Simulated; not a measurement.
# Tl6PdRb2, a composed functional: a self-consistent calculation at fixed positions

Program: an electronic-structure code (development build), plane waves with its own PAW datasets. The cell is a known structure type with other elements put in, then strained and with its atoms displaced. It was generated, and needn't be a real material.

## Input

Lengths are in Å, energies in eV and positions fractional. Keys for the starting density, mixing and convergence are left out.

```yaml
crystal:
  lattice:
    - [0.009422, 5.188836, 5.160044]
    - [5.126606, 0.01721, 5.152257]
    - [5.129488, 5.18393, 0.014328]
  atoms:
    - { symbol: Tl, position: [0.743624, 0.222808, 0.264921] }
    - { symbol: Tl, position: [0.223346, 0.772091, 0.241521] }
    - { symbol: Tl, position: [0.262467, 0.718539, 0.825574] }
    - { symbol: Tl, position: [0.765609, 0.202908, 0.763561] }
    - { symbol: Tl, position: [0.242342, 0.25641, 0.739698] }
    - { symbol: Tl, position: [0.712632, 0.837758, 0.20008] }
    - { symbol: Pd, position: [0.014981, 0.013011, 0.97479] }
    - { symbol: Rb, position: [0.2811, 0.234051, 0.2595] }
    - { symbol: Rb, position: [0.684934, 0.799078, 0.761356] }
kpoints:
  mp_grid: { grid: [3, 3, 3], shift: [0.0, 0.5, 0.0] }
magnetization:
  spin_polarized: false
scf:
  occupations: { method: fermi_dirac }
  lower_state_search: "off"
hamiltonian:
  pseudopotentials: { kind: paw }
  xc: { exchange: { rpbe: 0.75, b88: 0.25 }, correlation: pbe }
basis:
  ecutwfc: 420
```

## Result

- Free energy: -82325.8180 eV per cell, -9147.3131 eV per atom (its zero depends on the PAW datasets)
- Energy extrapolated to zero smearing: -82325.7256 eV per cell
- Valence electrons: 114
- k-points at the start of the run: 14
- Spin: not polarised

Electrons near each atom are the smooth valence density's integral over a sphere (radii in Å: Tl 1.40, Pd 1.40, Rb 1.40). The spheres may overlap, only waves up to 11 Å⁻¹ are summed, and the values aren't ionic charges.

| Atom | Electrons |
|---|---|
| Tl 1 | 11.33 |
| Tl 2 | 11.37 |
| Tl 3 | 11.46 |
| Tl 4 | 11.43 |
| Tl 5 | 11.38 |
| Tl 6 | 11.41 |
| Pd 7 | 18.13 |
| Rb 8 | 7.54 |
| Rb 9 | 7.54 |

Long-wave Fourier components of the smooth valence density, as its integral over the cell times exp(-iG·r), in electrons:

| h k l | d, Å | Re | Im |
|---|---|---|---|
| 1 1 1 | 5.962 | 22.7 | -0.96 |
| 1 0 0 | 5.948 | 11.2 | -2.10 |
| 0 0 1 | 5.940 | 23.8 | 1.84 |
| 0 1 0 | 5.936 | 28.3 | -2.90 |
| 1 0 1 | 5.178 | 20.7 | 0.66 |
| 1 1 0 | 5.149 | 22.6 | 6.04 |
| 0 1 1 | 5.123 | 23.1 | 4.45 |
| 2 1 1 | 3.659 | 5.89 | -8.41 |
| 1 1 2 | 3.646 | 9.12 | 8.86 |
| 0 1 -1 | 3.643 | 8.11 | 9.47 |
| 1 -1 0 | 3.638 | 4.56 | 12.4 |
| 1 2 1 | 3.634 | 7.80 | 2.85 |
| 1 0 -1 | 3.630 | 6.71 | -4.35 |
| 2 1 2 | 3.124 | 9.90 | -3.36 |

This state isn't known to be the ground state.
